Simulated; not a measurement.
# Si2Pt2Th, a composed functional: a self-consistent calculation at fixed positions

Program: an electronic-structure code (development build), plane waves with its own PAW datasets. The cell is a known structure type with other elements put in, then strained and with its atoms displaced. It was generated, and needn't be a real material.

## Input

Lengths are in Å, energies in eV and positions fractional. Keys for the starting density, mixing and convergence are left out.

```yaml
crystal:
  lattice:
    - [-0.02877, 4.221864, 0.049696]
    - [4.177447, -0.02877, 0.002766]
    - [2.071097, 2.038322, -4.875422]
  atoms:
    - { symbol: Si, position: [0.358525, 0.362552, 0.270804] }
    - { symbol: Si, position: [0.632523, 0.619005, 0.742869] }
    - { symbol: Pt, position: [0.751421, 0.247029, 0.496839] }
    - { symbol: Pt, position: [0.276074, 0.754586, 0.487995] }
    - { symbol: Th, position: [0.99235, 0.997826, 0.002553] }
kpoints:
  mp_grid: { grid: [5, 5, 4], shift: [0.5, 0.5, 0.5] }
magnetization:
  spin_polarized: false
scf:
  occupations: { method: gaussian, width: 0.0117 }
  lower_state_search: "off"
hamiltonian:
  pseudopotentials: { kind: paw }
  xc: { exchange: r2scan, correlation: pbesol }
basis:
  ecutwfc: 500
```

## Result

- Free energy: -39648.1960 eV per cell, -7929.6392 eV per atom (its zero depends on the PAW datasets)
- Energy extrapolated to zero smearing: -39648.1959 eV per cell
- Valence electrons: 56
- k-points at the start of the run: 50
- Spin: not polarised

Electrons near each atom are the smooth valence density's integral over a sphere (radii in Å: Si 1.40, Pt 1.40, Th 1.40). The spheres may overlap, only waves up to 11 Å⁻¹ are summed, and the values aren't ionic charges.

| Atom | Electrons |
|---|---|
| Si 1 | 4.10 |
| Si 2 | 3.92 |
| Pt 3 | 17.47 |
| Pt 4 | 17.48 |
| Th 5 | 8.52 |

Long-wave Fourier components of the smooth valence density, as its integral over the cell times exp(-iG·r), in electrons:

| h k l | d, Å | Re | Im |
|---|---|---|---|
| 0 0 1 | 4.901 | -22.4 | -1.52 |
| 1 0 0 | 3.910 | 1.30 | 0.41 |
| 0 1 0 | 3.845 | 3.77 | -0.07 |
| 1 0 1 | 3.844 | 4.41 | 0.18 |
| 0 1 1 | 3.841 | 3.37 | -0.06 |
| 1 -1 0 | 2.990 | -15.9 | 1.85 |
| 1 1 1 | 2.949 | -15.8 | 1.22 |
| 1 0 -1 | 2.614 | 5.75 | -0.01 |
| 0 1 -1 | 2.575 | 2.58 | 0.23 |
| 0 1 2 | 2.571 | 2.97 | -0.14 |
| 1 -1 -1 | 2.570 | 20.7 | -2.27 |
| 1 0 2 | 2.554 | 3.05 | -0.03 |
| 1 1 0 | 2.547 | 20.5 | -1.55 |
| 1 -1 1 | 2.535 | 20.7 | -0.58 |

This state isn't known to be the ground state.
